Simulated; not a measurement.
# Mg4Li4N4, PBE: a self-consistent calculation at fixed positions

Program: an electronic-structure code (development build), plane waves with its own PAW datasets. The cell matches entry 1526992 of the Crystallography Open Database, at 0.978 times its volume per atom.

## Input

Lengths are in Å, energies in eV and positions fractional. Keys for the starting density, mixing and convergence are left out.

```yaml
crystal:
  lattice:
    - [7.106027, 0.0, 0.0]
    - [0.0, 3.481155, 0.0]
    - [0.0, 0.0, 4.977415]
  atoms:
    - { symbol: Mg, position: [0.1442, 0.25, 0.0203] }
    - { symbol: Mg, position: [0.3558, 0.75, 0.5203] }
    - { symbol: Mg, position: [0.6442, 0.25, 0.4797] }
    - { symbol: Mg, position: [0.8558, 0.75, 0.9797] }
    - { symbol: Li, position: [0.0948, 0.25, 0.5281] }
    - { symbol: Li, position: [0.4052, 0.75, 0.0281] }
    - { symbol: Li, position: [0.5948, 0.25, 0.9719] }
    - { symbol: Li, position: [0.9052, 0.75, 0.4719] }
    - { symbol: "N", position: [0.3792, 0.25, 0.269] }
    - { symbol: "N", position: [0.1208, 0.75, 0.769] }
    - { symbol: "N", position: [0.8792, 0.25, 0.231] }
    - { symbol: "N", position: [0.6208, 0.75, 0.731] }
kpoints:
  mp_grid: { grid: [3, 5, 4], shift: [0.5, 0.0, 0.0] }
magnetization:
  spin_polarized: false
scf:
  occupations: { method: fermi_dirac }
  lower_state_search: "off"
hamiltonian:
  pseudopotentials: { kind: paw }
  xc: pbe
basis:
  ecutwfc: 420
```

## Result

- Free energy: -10057.5183 eV per cell, -838.1265 eV per atom (its zero depends on the PAW datasets)
- Energy extrapolated to zero smearing: -10057.5183 eV per cell
- Valence electrons: 72
- k-points at the start of the run: 18
- Spin: not polarised

Electrons near each atom are the smooth valence density's integral over a sphere (radii in Å: Mg 1.40, Li 1.40, N 1.02). The spheres may overlap, only waves up to 11 Å⁻¹ are summed, and the values aren't ionic charges.

| Atom | Electrons |
|---|---|
| Mg 1 | 9.61 |
| Mg 2 | 9.61 |
| Mg 3 | 9.61 |
| Mg 4 | 9.61 |
| Li 5 | 3.41 |
| Li 6 | 3.41 |
| Li 7 | 3.41 |
| Li 8 | 3.41 |
| N 9 | 4.87 |
| N 10 | 4.87 |
| N 11 | 4.87 |
| N 12 | 4.87 |

Long-wave Fourier components of the smooth valence density, as its integral over the cell times exp(-iG·r), in electrons:

| h k l | d, Å | Re | Im |
|---|---|---|---|
| 1 0 1 | 4.077 | 13.9 | 0.00 |
| 1 0 -1 | 4.077 | 13.9 | 0.00 |
| 2 0 0 | 3.553 | -3.35 | 0.00 |
| 2 0 1 | 2.892 | 11.6 | 0.00 |
| 2 0 -1 | 2.892 | -11.6 | 0.00 |
| 0 1 1 | 2.853 | -15.9 | 0.00 |
| 0 1 -1 | 2.853 | 15.9 | 0.00 |
| 1 1 1 | 2.647 | -16.1 | 0.00 |
| 1 1 -1 | 2.647 | -16.1 | 0.00 |
| 1 -1 1 | 2.647 | 16.1 | 0.00 |
| 1 -1 -1 | 2.647 | 16.1 | 0.00 |
| 0 0 2 | 2.489 | 20.4 | 0.00 |
| 2 1 0 | 2.487 | -20.1 | 0.00 |
| 2 -1 0 | 2.487 | 20.1 | 0.00 |

This state isn't known to be the ground state.
